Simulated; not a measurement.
# Sb3CuHf2, PBE +U with spin-orbit coupling: a self-consistent calculation at fixed positions

Program: an electronic-structure code (development build), plane waves with its own PAW datasets. The cell is strained, with displaced atoms. It was generated, and needn't be a real material.

## Input

Lengths are in Å, energies in eV and positions fractional. Keys for the starting density, mixing and convergence are left out.

```yaml
crystal:
  lattice:
    - [4.072746, 0.060789, 0.012025]
    - [0.060789, 4.045872, -0.030828]
    - [0.026355, -0.067564, 8.937903]
  atoms:
    - { symbol: Sb, position: [0.529621, 0.50124, 0.997492] }
    - { symbol: Cu, position: [0.977052, 0.042854, 0.025562], spin: 1, spin_axis: [0.00295, -0.00756, 0.99997] }
    - { symbol: Hf, position: [0.940118, 0.567774, 0.723108] }
    - { symbol: Hf, position: [0.486151, 0.1016, 0.294715] }
    - { symbol: Sb, position: [0.935248, 0.519704, 0.365731] }
    - { symbol: Sb, position: [0.440892, 0.869166, 0.668683] }
kpoints:
  mp_grid: { grid: [5, 5, 2], shift: [0.0, 0.0, 0.5] }
magnetization:
  noncollinear: true
  spin_orbit: true
scf:
  occupations: { method: fermi_dirac }
hamiltonian:
  pseudopotentials: { kind: paw_fr }
  xc: pbe
  hubbard:
    projectors: all-electron-ortho-atomic
    sites: [{ species: Cu, l: d, u_eff: 3.2 }]
basis:
  ecutwfc: 420
```

## Result

- Free energy: -57563.9343 eV per cell, -9593.9891 eV per atom (its zero depends on the PAW datasets)
- Energy extrapolated to zero smearing: -57563.8891 eV per cell
- Valence electrons: 116
- k-points at the start of the run: 50
- Spin: spinor wavefunctions, with every site's spin moment under 0.01 μB

Electrons near each atom are the smooth valence density's integral over a sphere (radii in Å: Sb 1.40, Cu 1.40, Hf 1.40). The spheres may overlap, only waves up to 11 Å⁻¹ are summed, and the values aren't ionic charges.

| Atom | Electrons |
|---|---|
| Sb 1 | 13.10 |
| Cu 2 | 18.34 |
| Hf 3 | 24.22 |
| Hf 4 | 23.87 |
| Sb 5 | 13.33 |
| Sb 6 | 13.56 |

Eigenvalues of the Hubbard occupation matrices (spin and orbital together):

- Cu 2 3d: 0.97 0.97 0.98 0.98 0.98 0.98 0.99 0.99 0.99 0.99

Long-wave Fourier components of the smooth valence density, as its integral over the cell times exp(-iG·r), in electrons:

| h k l | d, Å | Re | Im |
|---|---|---|---|
| 0 0 1 | 8.937 | 5.02 | -0.34 |
| 0 0 2 | 4.468 | -17.9 | 0.92 |
| 1 0 0 | 4.071 | 3.92 | 10.5 |
| 0 1 0 | 4.044 | -0.91 | 1.49 |
| 1 0 1 | 3.714 | 3.99 | 20.9 |
| 0 1 -1 | 3.706 | 32.4 | 14.5 |
| 1 0 -1 | 3.696 | 8.01 | -15.8 |
| 0 1 1 | 3.663 | -18.7 | -28.0 |
| 0 1 -2 | 3.022 | -5.80 | 0.79 |
| 1 0 2 | 3.019 | 4.97 | -4.01 |
| 1 0 -2 | 3.000 | 10.6 | 4.31 |
| 0 0 3 | 2.979 | 59.1 | -15.4 |
| 0 1 2 | 2.976 | 16.7 | -11.3 |
| 1 1 0 | 2.913 | -20.0 | -4.11 |

This state isn't known to be the ground state.
